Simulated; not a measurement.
# TlHg, a composed functional: a self-consistent calculation at fixed positions

Program: an electronic-structure code (development build), plane waves with its own PAW datasets. The cell matches entry 1523183 of the Crystallography Open Database, at 0.961 times its volume per atom.

## Input

Lengths are in Å, energies in eV and positions fractional. Keys for the starting density, mixing and convergence are left out.

```yaml
crystal:
  lattice:
    - [3.66621497, 0.0, 0.0]
    - [0.0, 3.66621497, 0.0]
    - [0.0, 0.0, 3.66621497]
  atoms:
    - { symbol: Tl, position: [0.5, 0.5, 0.5] }
    - { symbol: Hg, position: [0.0, 0.0, 0.0] }
kpoints:
  mp_grid: { grid: [5, 5, 5], shift: [0.5, 0.5, 0.5] }
magnetization:
  spin_polarized: false
scf:
  occupations: { method: gaussian, width: 0.0122 }
  lower_state_search: "off"
hamiltonian:
  pseudopotentials: { kind: paw }
  xc:
    exchange: { pbe: { weight: 1.0, kappa: 1.219, mu: 0.1596 } }
    correlation: lyp
basis:
  ecutwfc: 420
```

## Result

- Free energy: -25037.8828 eV per cell, -12518.9414 eV per atom (its zero depends on the PAW datasets)
- Energy extrapolated to zero smearing: -25037.8822 eV per cell
- Valence electrons: 33
- k-points at the start of the run: 10
- Spin: not polarised

Electrons near each atom are the smooth valence density's integral over a sphere (radii in Å: Tl 1.40, Hg 1.40). The spheres may overlap, only waves up to 11 Å⁻¹ are summed, and the values aren't ionic charges.

| Atom | Electrons |
|---|---|
| Tl 1 | 11.30 |
| Hg 2 | 18.59 |

Long-wave Fourier components of the smooth valence density, as its integral over the cell times exp(-iG·r), in electrons:

| h k l | d, Å | Re | Im |
|---|---|---|---|
| 0 0 1 | 3.666 | 6.11 | 0.00 |
| 0 1 0 | 3.666 | 6.11 | 0.00 |
| 1 0 0 | 3.666 | 6.11 | 0.00 |
| 0 1 1 | 2.592 | 16.7 | 0.00 |
| 0 1 -1 | 2.592 | 16.7 | 0.00 |
| 1 0 1 | 2.592 | 16.7 | 0.00 |
| 1 0 -1 | 2.592 | 16.7 | 0.00 |
| 1 1 0 | 2.592 | 16.7 | 0.00 |
| 1 -1 0 | 2.592 | 16.7 | 0.00 |
| 1 1 1 | 2.117 | 4.22 | 0.00 |
| 1 1 -1 | 2.117 | 4.22 | 0.00 |
| 1 -1 1 | 2.117 | 4.22 | 0.00 |
| 1 -1 -1 | 2.117 | 4.22 | 0.00 |
| 0 0 2 | 1.833 | 9.83 | 0.00 |

This state isn't known to be the ground state.
